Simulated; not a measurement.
# K2Sn2Sb2, PBE: a self-consistent calculation at fixed positions

Program: an electronic-structure code (development build), plane waves with its own PAW datasets. The cell is strained, with displaced atoms. It was generated, and needn't be a real material.

## Input

Lengths are in Å, energies in eV and positions fractional. Keys for the starting density, mixing and convergence are left out.

```yaml
crystal:
  lattice:
    - [2.207723, 3.950201, -0.08001]
    - [-2.061768, 3.865935, -0.086704]
    - [0.020221, -0.290771, 13.189636]
  atoms:
    - { symbol: K, position: [0.370706, 0.344952, 0.676849] }
    - { symbol: K, position: [0.6691, 0.655137, 0.209818] }
    - { symbol: Sn, position: [0.014986, 0.942027, 0.994422] }
    - { symbol: Sn, position: [0.990564, 0.031502, 0.507008] }
    - { symbol: Sb, position: [0.294619, 0.386195, 0.391188] }
    - { symbol: Sb, position: [0.694875, 0.60707, 0.895785] }
kpoints:
  mp_grid: { grid: [5, 5, 2], shift: [0.5, 0.5, 0.0] }
magnetization:
  spin_polarized: false
scf:
  occupations: { method: fermi_dirac }
  lower_state_search: "off"
hamiltonian:
  pseudopotentials: { kind: paw }
  xc: pbe
basis:
  ecutwfc: 420
```

## Result

- Free energy: -28094.6314 eV per cell, -4682.4386 eV per atom (its zero depends on the PAW datasets)
- Energy extrapolated to zero smearing: -28094.6255 eV per cell
- Valence electrons: 76
- k-points at the start of the run: 26
- Spin: not polarised

Electrons near each atom are the smooth valence density's integral over a sphere (radii in Å: K 1.40, Sn 1.40, Sb 1.40). The spheres may overlap, only waves up to 11 Å⁻¹ are summed, and the values aren't ionic charges.

| Atom | Electrons |
|---|---|
| K 1 | 7.85 |
| K 2 | 7.83 |
| Sn 3 | 12.25 |
| Sn 4 | 12.22 |
| Sb 5 | 13.13 |
| Sb 6 | 13.15 |

Long-wave Fourier components of the smooth valence density, as its integral over the cell times exp(-iG·r), in electrons:

| h k l | d, Å | Re | Im |
|---|---|---|---|
| 0 0 1 | 13.180 | -1.38 | 0.12 |
| 0 0 2 | 6.590 | 19.2 | 15.7 |
| 0 0 3 | 4.393 | 2.82 | 6.32 |
| 1 1 0 | 3.903 | 7.39 | 1.31 |
| 1 0 0 | 3.806 | 5.89 | 0.33 |
| 1 1 -1 | 3.788 | -1.29 | -18.4 |
| 1 1 1 | 3.699 | 2.13 | -12.2 |
| 0 1 0 | 3.685 | -4.28 | 1.16 |
| 1 0 -1 | 3.674 | 3.94 | 17.6 |
| 1 0 1 | 3.640 | -2.90 | 16.6 |
| 0 1 -1 | 3.571 | -0.98 | 17.8 |
| 0 1 1 | 3.527 | 0.71 | 19.5 |
| 1 1 -2 | 3.424 | 17.0 | 6.90 |
| 1 0 -2 | 3.321 | 21.3 | 0.15 |

This state isn't known to be the ground state.
